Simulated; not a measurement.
# N2Ti2Bi2, a composed functional: a self-consistent calculation at fixed positions

Program: an electronic-structure code (development build), plane waves with its own PAW datasets. The cell is a known structure type with other elements put in, at an estimated volume. It was generated, and needn't be a real material.

## Input

Lengths are in Å, energies in eV and positions fractional. Keys for the starting density, mixing and convergence are left out.

```yaml
crystal:
  lattice:
    - [3.68878198, 0.0, 0.0]
    - [0.0, 3.29004566, 0.0]
    - [0.0, 0.0, 8.38189378]
  atoms:
    - { symbol: "N", position: [0.0, 0.0, 0.97], spin: 0.0 }
    - { symbol: "N", position: [0.5, 0.5, 0.03], spin: 0.0 }
    - { symbol: Ti, position: [0.0, 0.5, 0.08], spin: 1.0 }
    - { symbol: Ti, position: [0.5, 0.0, 0.92], spin: 1.0 }
    - { symbol: Bi, position: [0.0, 0.0, 0.315], spin: 0.0 }
    - { symbol: Bi, position: [0.5, 0.5, 0.685], spin: 0.0 }
kpoints:
  mp_grid: { grid: [5, 6, 2], shift: [0, 0, 0] }
magnetization:
  spin_polarized: true
scf:
  occupations: { method: gaussian, width: 0.2063 }
hamiltonian:
  pseudopotentials: { kind: paw }
  xc:
    exchange: pbe
    correlation: pbe
    exx: { coeff: 0.334, omega: 0.328 }
basis:
  ecutwfc: 420
```

## Result

- Free energy: -30569.4701 eV per cell, -5094.9117 eV per atom (its zero depends on the PAW datasets)
- Energy extrapolated to zero smearing: -30569.4346 eV per cell
- Valence electrons: 64
- k-points at the start of the run: 24
- Spin: collinear, with every site's spin moment under 0.01 μB

Electrons near each atom are the smooth valence density's integral over a sphere (radii in Å: N 1.02, Ti 1.40, Bi 1.40). The spheres may overlap, only waves up to 11 Å⁻¹ are summed, and the values aren't ionic charges.

| Atom | Electrons |
|---|---|
| N 1 | 5.32 |
| N 2 | 5.32 |
| Ti 3 | 12.57 |
| Ti 4 | 12.57 |
| Bi 5 | 12.97 |
| Bi 6 | 12.97 |

Long-wave Fourier components of the smooth valence density, as its integral over the cell times exp(-iG·r), in electrons:

| h k l | d, Å | Re | Im |
|---|---|---|---|
| 0 0 1 | 8.382 | 17.9 | 0.00 |
| 0 0 2 | 4.191 | 3.12 | 0.00 |
| 1 0 1 | 3.376 | 0.00 | -22.5 |
| 1 0 -1 | 3.376 | 0.00 | 22.5 |
| 0 1 1 | 3.063 | 0.00 | -6.31 |
| 0 1 -1 | 3.063 | 0.00 | 6.31 |
| 0 0 3 | 2.794 | 20.0 | 0.00 |
| 1 0 2 | 2.769 | 0.00 | 1.34 |
| 1 0 -2 | 2.769 | 0.00 | -1.34 |
| 0 1 2 | 2.588 | 0.00 | 22.6 |
| 0 1 -2 | 2.588 | 0.00 | -22.6 |
| 1 1 0 | 2.455 | 6.00 | 0.00 |
| 1 -1 0 | 2.455 | 6.00 | 0.00 |
| 1 1 1 | 2.356 | -9.35 | 0.00 |

This state isn't known to be the ground state.
